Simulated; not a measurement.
# Sm2Co2Sb4, PBE +U: a self-consistent calculation at fixed positions

Program: an electronic-structure code (development build), plane waves with its own PAW datasets. The cell is a known structure type with other elements put in, at an estimated volume. It was generated, and needn't be a real material.

## Input

Lengths are in Å, energies in eV and positions fractional. Keys for the starting density, mixing and convergence are left out.

```yaml
crystal:
  lattice:
    - [4.26204561, 0.0, 0.0]
    - [0.0, 4.26204561, 0.0]
    - [0.0, 0.0, 9.9012755]
  atoms:
    - { symbol: Sm, position: [0.25, 0.25, 0.7448], spin: 5.0 }
    - { symbol: Sm, position: [0.75, 0.75, 0.2552], spin: -5.0 }
    - { symbol: Co, position: [0.75, 0.25, 0.0], spin: 3.0 }
    - { symbol: Co, position: [0.25, 0.75, 0.0], spin: -3.0 }
    - { symbol: Sb, position: [0.75, 0.25, 0.5] }
    - { symbol: Sb, position: [0.25, 0.75, 0.5] }
    - { symbol: Sb, position: [0.25, 0.25, 0.1645] }
    - { symbol: Sb, position: [0.75, 0.75, 0.8355] }
kpoints:
  mp_grid: { grid: [4, 4, 2], shift: [0.0, 0.0, 0.0] }
magnetization:
  spin_polarized: true
scf:
  occupations: { method: methfessel_paxton, width: 0.1308 }
hamiltonian:
  pseudopotentials: { kind: paw }
  xc: pbe
  hubbard:
    projectors: all-electron-ortho-atomic
    sites:
      - { species: Co, l: d, u: 3.1, j: 0.5 }
      - { species: Sm, l: f, u: 6.2, j: 0.71 }
basis:
  ecutwfc: 420
```

## Result

- Free energy: -52679.1278 eV per cell, -6584.8910 eV per atom (its zero depends on the PAW datasets)
- Energy extrapolated to zero smearing: -52679.1274 eV per cell
- Valence electrons: 126
- k-points at the start of the run: 20 (the crystal's symmetry wasn't imposed)
- Spin: collinear
- Total spin moment of the cell: about 0.0 μB

Electrons near each atom are the smooth valence density's integral over a sphere (radii in Å: Sm 1.40, Co 1.39, Sb 1.40). The spheres may overlap, only waves up to 11 Å⁻¹ are summed, and the values aren't ionic charges. The spin moments are the program's own, from other spheres that don't overlap.

| Atom | Electrons | Spin moment, μB |
|---|---|---|
| Sm 1 | 13.73 | 5.28 |
| Sm 2 | 13.74 | -5.29 |
| Co 3 | 16.42 | 1.83 |
| Co 4 | 16.42 | -1.83 |
| Sb 5 | 13.19 | -0.01 |
| Sb 6 | 13.19 | 0.01 |
| Sb 7 | 13.32 | 0.02 |
| Sb 8 | 13.32 | -0.02 |

Long-wave Fourier components of the smooth valence density, as its integral over the cell times exp(-iG·r), in electrons:

| h k l | d, Å | Re | Im |
|---|---|---|---|
| 0 0 1 | 9.901 | 18.1 | 0.00 |
| 0 0 2 | 4.951 | 18.1 | 0.00 |
| 0 1 1 | 3.915 | 3.00 | 0.00 |
| 0 1 -1 | 3.915 | -3.00 | 0.00 |
| 1 0 1 | 3.915 | 2.99 | 0.00 |
| 1 0 -1 | 3.915 | -3.00 | 0.00 |
| 0 0 3 | 3.300 | -10.0 | 0.00 |
| 0 1 2 | 3.230 | -17.8 | -0.01 |
| 0 1 -2 | 3.230 | 17.8 | -0.01 |
| 1 0 2 | 3.230 | -17.8 | 0.00 |
| 1 0 -2 | 3.230 | 17.8 | 0.00 |
| 1 1 0 | 3.014 | 7.93 | 0.00 |
| 1 -1 0 | 3.014 | -7.93 | 0.00 |
| 1 1 1 | 2.883 | -0.83 | 0.00 |

This state isn't known to be the ground state. An open f shell has many self-consistent states, and a run often ends in a higher one.
